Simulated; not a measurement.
# CaAl2Ge2, r2SCAN: a self-consistent calculation at fixed positions

Program: an electronic-structure code (development build), plane waves with its own PAW datasets. The cell matches entry 8101147 of the Crystallography Open Database, at 1.013 times its volume per atom.

## Input

Lengths are in Å, energies in eV and positions fractional. Keys for the starting density, mixing and convergence are left out.

```yaml
crystal:
  lattice:
    - [4.19399488, 0.0, 0.0]
    - [-2.09699744, 3.63211064, 0.0]
    - [0.0, 0.0, 7.20779785]
  atoms:
    - { symbol: Ca, position: [0.0, 0.0, 0.0] }
    - { symbol: Al, position: [0.3333, 0.6667, 0.6293] }
    - { symbol: Al, position: [0.6667, 0.3333, 0.3707] }
    - { symbol: Ge, position: [0.3333, 0.6667, 0.26217] }
    - { symbol: Ge, position: [0.6667, 0.3333, 0.73783] }
kpoints:
  mp_grid: { grid: [5, 5, 3], shift: [0.0, 0.0, 0.0] }
magnetization:
  spin_polarized: false
scf:
  occupations: { method: fermi_dirac }
  lower_state_search: "off"
hamiltonian:
  pseudopotentials: { kind: paw }
  xc: r2scan
basis:
  ecutwfc: 500
```

## Result

- Free energy: -11510.6513 eV per cell, -2302.1303 eV per atom (its zero depends on the PAW datasets)
- Energy extrapolated to zero smearing: -11510.6416 eV per cell
- Valence electrons: 44
- k-points at the start of the run: 24
- Spin: not polarised

Electrons near each atom are the smooth valence density's integral over a sphere (radii in Å: Ca 1.40, Al 1.40, Ge 1.40). The spheres may overlap, only waves up to 11 Å⁻¹ are summed, and the values aren't ionic charges.

| Atom | Electrons |
|---|---|
| Ca 1 | 8.46 |
| Al 2 | 2.10 |
| Al 3 | 2.10 |
| Ge 4 | 13.24 |
| Ge 5 | 13.24 |

Long-wave Fourier components of the smooth valence density, as its integral over the cell times exp(-iG·r), in electrons:

| h k l | d, Å | Re | Im |
|---|---|---|---|
| 0 0 1 | 7.208 | 3.65 | 0.00 |
| 0 1 0 | 3.632 | -5.30 | 0.00 |
| 1 0 0 | 3.632 | -5.30 | 0.00 |
| 1 -1 0 | 3.632 | -5.31 | 0.00 |
| 0 0 2 | 3.604 | -15.0 | 0.00 |
| 0 1 1 | 3.244 | 24.0 | 0.00 |
| 0 1 -1 | 3.244 | -9.66 | 0.00 |
| 1 0 1 | 3.244 | -9.66 | 0.00 |
| 1 0 -1 | 3.244 | 24.0 | 0.00 |
| 1 -1 1 | 3.244 | 23.9 | 0.00 |
| 1 -1 -1 | 3.244 | -9.65 | 0.00 |
| 0 1 2 | 2.558 | 11.5 | 0.00 |
| 0 1 -2 | 2.558 | 15.6 | 0.00 |
| 1 0 2 | 2.558 | 15.6 | 0.00 |

This state isn't known to be the ground state.
